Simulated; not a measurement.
# AuYGe, PBE: a self-consistent calculation at fixed positions

Program: an electronic-structure code (development build), plane waves with its own PAW datasets. The cell is a known structure type with other elements put in, then strained and with its atoms displaced. It was generated, and needn't be a real material.

## Input

Lengths are in Å, energies in eV and positions fractional. Keys for the starting density, mixing and convergence are left out.

```yaml
crystal:
  lattice:
    - [-0.054386, 3.085244, 3.004319]
    - [3.151238, -0.158385, 3.108317]
    - [3.003033, 3.041038, -0.01018]
  atoms:
    - { symbol: Au, position: [0.252996, 0.3242, 0.236652] }
    - { symbol: "Y", position: [0.464835, 0.555974, 0.538967] }
    - { symbol: Ge, position: [0.066034, 0.99077, 0.936633] }
kpoints:
  mp_grid: { grid: [5, 5, 5], shift: [0.0, 0.0, 0.5] }
magnetization:
  spin_polarized: false
scf:
  occupations: { method: fermi_dirac }
  lower_state_search: "off"
hamiltonian:
  pseudopotentials: { kind: paw }
  xc: pbe
basis:
  ecutwfc: 420
```

## Result

- Free energy: -21293.4373 eV per cell, -7097.8124 eV per atom (its zero depends on the PAW datasets)
- Energy extrapolated to zero smearing: -21293.4337 eV per cell
- Valence electrons: 44
- k-points at the start of the run: 63
- Spin: not polarised

Electrons near each atom are the smooth valence density's integral over a sphere (radii in Å: Au 1.40, Y 1.40, Ge 1.40). The spheres may overlap, only waves up to 11 Å⁻¹ are summed, and the values aren't ionic charges.

| Atom | Electrons |
|---|---|
| Au 1 | 18.32 |
| Y 2 | 9.36 |
| Ge 3 | 13.19 |

Long-wave Fourier components of the smooth valence density, as the integral over the cell of the density times exp(-iG·r), in electrons:

| h k l | d, Å | Re | Im |
|---|---|---|---|
| 0 1 0 | 3.739 | -1.55 | -9.41 |
| 1 0 0 | 3.575 | 3.24 | -19.1 |
| 0 0 1 | 3.510 | 4.82 | -7.58 |
| 1 1 1 | 3.496 | 9.86 | 14.9 |
| 1 0 1 | 3.136 | 3.40 | -1.09 |
| 0 1 1 | 3.099 | 2.21 | 5.77 |
| 1 1 0 | 3.059 | 4.04 | 1.44 |
| 1 -1 0 | 2.278 | 17.9 | 2.03 |
| 0 1 -1 | 2.229 | 18.0 | -7.40 |
| 1 2 1 | 2.209 | 15.6 | -7.75 |
| 2 1 1 | 2.152 | 17.6 | -6.54 |
| 1 0 -1 | 2.146 | 15.9 | -4.95 |
| 1 1 2 | 2.137 | 16.9 | -1.01 |
| 1 -1 1 | 1.944 | 7.90 | -7.09 |

This state isn't known to be the ground state.
